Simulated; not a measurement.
# Ge8La4Sc4, a composed functional: a self-consistent calculation at fixed positions

Program: an electronic-structure code (development build), plane waves with its own PAW datasets. The cell is a known structure type with other elements put in, then strained and with its atoms displaced. It was generated, and needn't be a real material.

## Input

Lengths are in Å, energies in eV and positions fractional. Keys for the starting density, mixing and convergence are left out.

```yaml
crystal:
  lattice:
    - [7.986806, 0.137652, 0.00404]
    - [0.070331, 4.182726, -0.159955]
    - [0.005603, -0.434236, 10.828695]
  atoms:
    - { symbol: Ge, position: [0.216182, 0.257898, 0.069384] }
    - { symbol: Ge, position: [0.269289, 0.756406, 0.564544] }
    - { symbol: Ge, position: [0.716322, 0.237798, 0.430285] }
    - { symbol: Ge, position: [0.775837, 0.750115, 0.930978] }
    - { symbol: Ge, position: [0.154844, 0.240974, 0.680533] }
    - { symbol: Ge, position: [0.349206, 0.771377, 0.176671] }
    - { symbol: Ge, position: [0.65668, 0.258339, 0.819547] }
    - { symbol: Ge, position: [0.833719, 0.74082, 0.323199] }
    - { symbol: La, position: [0.130385, 0.26656, 0.373389] }
    - { symbol: La, position: [0.361113, 0.789771, 0.860676] }
    - { symbol: La, position: [0.638392, 0.234057, 0.124922] }
    - { symbol: La, position: [0.854091, 0.737987, 0.63594] }
    - { symbol: Sc, position: [0.49318, 0.242995, 0.61635] }
    - { symbol: Sc, position: [0.00776, 0.748732, 0.110784] }
    - { symbol: Sc, position: [0.985106, 0.264799, 0.881042] }
    - { symbol: Sc, position: [0.50885, 0.750797, 0.384746] }
kpoints:
  mp_grid: { grid: [3, 4, 2], shift: [0.5, 0.0, 0.0] }
magnetization:
  spin_polarized: false
scf:
  occupations: { method: gaussian, width: 0.0559 }
  lower_state_search: "off"
hamiltonian:
  pseudopotentials: { kind: paw }
  xc: { exchange: r2scan, correlation: pbe }
basis:
  ecutwfc: 500
```

## Result

- Free energy: -68049.4848 eV per cell, -4253.0928 eV per atom (its zero depends on the PAW datasets)
- Energy extrapolated to zero smearing: -68049.4766 eV per cell
- Valence electrons: 200
- k-points at the start of the run: 14
- Spin: not polarised

Electrons near each atom are the smooth valence density's integral over a sphere (radii in Å: Ge 1.40, La 1.40, Sc 1.40). The spheres may overlap, only waves up to 11 Å⁻¹ are summed, and the values aren't ionic charges.

| Atom | Electrons |
|---|---|
| Ge 1 | 13.17 |
| Ge 2 | 13.18 |
| Ge 3 | 13.21 |
| Ge 4 | 13.25 |
| Ge 5 | 13.21 |
| Ge 6 | 13.14 |
| Ge 7 | 13.23 |
| Ge 8 | 13.20 |
| La 9 | 8.18 |
| La 10 | 8.20 |
| La 11 | 8.19 |
| La 12 | 8.19 |
| Sc 13 | 9.64 |
| Sc 14 | 9.61 |
| Sc 15 | 9.69 |
| Sc 16 | 9.67 |

Long-wave Fourier components of the smooth valence density, as its integral over the cell times exp(-iG·r), in electrons:

| h k l | d, Å | Re | Im |
|---|---|---|---|
| 0 0 1 | 10.804 | -0.14 | 1.33 |
| 1 0 0 | 7.983 | -0.41 | 1.86 |
| 1 0 1 | 6.430 | 9.56 | 1.50 |
| 1 0 -1 | 6.412 | 9.44 | -0.57 |
| 0 0 2 | 5.402 | 3.35 | 0.55 |
| 1 0 2 | 4.480 | -45.7 | -1.15 |
| 1 0 -2 | 4.468 | 47.8 | -0.21 |
| 0 1 0 | 4.171 | 2.33 | -0.13 |
| 0 1 -1 | 3.998 | -25.2 | -0.10 |
| 2 0 0 | 3.992 | -32.4 | -3.10 |
| 0 1 1 | 3.793 | 24.9 | -0.33 |
| 1 1 0 | 3.750 | -4.21 | -3.20 |
| 2 0 1 | 3.748 | 12.5 | 1.55 |
| 2 0 -1 | 3.741 | -10.5 | 1.99 |

This state isn't known to be the ground state.
